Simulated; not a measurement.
# O6Ti2B2, a composed functional: a self-consistent calculation at fixed positions

Program: an electronic-structure code (development build), plane waves with its own PAW datasets. The cell matches entry 8103469 of the Crystallography Open Database, at 1.024 times its volume per atom.

## Input

Lengths are in Å, energies in eV and positions fractional. Keys for the starting density, mixing and convergence are left out.

```yaml
crystal:
  lattice:
    - [2.3550406, 1.35968652, 5.02342463]
    - [-2.3550406, 1.35968652, 5.02342463]
    - [0.0, -2.71936295, 5.02342463]
  atoms:
    - { symbol: O, position: [0.95163, 0.25, 0.54837] }
    - { symbol: O, position: [0.54837, 0.95163, 0.25] }
    - { symbol: O, position: [0.25, 0.54837, 0.95163] }
    - { symbol: O, position: [0.04837, 0.75, 0.45163] }
    - { symbol: O, position: [0.45163, 0.04837, 0.75] }
    - { symbol: O, position: [0.75, 0.45163, 0.04837] }
    - { symbol: Ti, position: [0.0, 0.0, 0.0] }
    - { symbol: Ti, position: [0.5, 0.5, 0.5] }
    - { symbol: B, position: [0.25, 0.25, 0.25] }
    - { symbol: B, position: [0.75, 0.75, 0.75] }
kpoints:
  mp_grid: { grid: [5, 5, 5], shift: [0.0, 0.0, 0.0] }
magnetization:
  spin_polarized: false
scf:
  occupations: { method: fermi_dirac, width: 0.0399 }
  lower_state_search: "off"
hamiltonian:
  pseudopotentials: { kind: paw }
  xc: { exchange: r2scan, correlation: pbe }
basis:
  ecutwfc: 500
```

## Result

- Free energy: -8745.4803 eV per cell, -874.5480 eV per atom (its zero depends on the PAW datasets)
- Energy extrapolated to zero smearing: -8745.4391 eV per cell
- Valence electrons: 66
- k-points at the start of the run: 19
- Spin: not polarised

Electrons near each atom are the smooth valence density's integral over a sphere (radii in Å: O 0.95, Ti 1.40, B 1.15). The spheres may overlap, only waves up to 11 Å⁻¹ are summed, and the values aren't ionic charges.

| Atom | Electrons |
|---|---|
| O 1 | 5.93 |
| O 2 | 5.93 |
| O 3 | 5.93 |
| O 4 | 5.93 |
| O 5 | 5.93 |
| O 6 | 5.93 |
| Ti 7 | 11.13 |
| Ti 8 | 11.13 |
| B 9 | 4.94 |
| B 10 | 4.94 |

Long-wave Fourier components of the smooth valence density, as its integral over the cell times exp(-iG·r), in electrons:

| h k l | d, Å | Re | Im |
|---|---|---|---|
| 0 1 1 | 3.587 | 9.32 | 0.00 |
| 1 0 1 | 3.587 | 9.32 | 0.00 |
| 1 1 0 | 3.587 | 9.32 | 0.00 |
| 1 1 2 | 2.768 | 18.9 | 0.00 |
| 1 2 1 | 2.768 | 18.9 | 0.00 |
| 2 1 1 | 2.768 | 18.9 | 0.00 |
| 2 2 2 | 2.512 | -13.1 | 0.00 |
| 0 1 -1 | 2.355 | 2.33 | 0.00 |
| 1 0 -1 | 2.355 | 2.33 | 0.00 |
| 1 -1 0 | 2.355 | 2.33 | 0.00 |
| 0 1 2 | 2.132 | -16.6 | 0.00 |
| 0 2 1 | 2.132 | 16.6 | 0.00 |
| 1 0 2 | 2.132 | 16.6 | 0.00 |
| 1 2 0 | 2.132 | -16.6 | 0.00 |

This state isn't known to be the ground state.
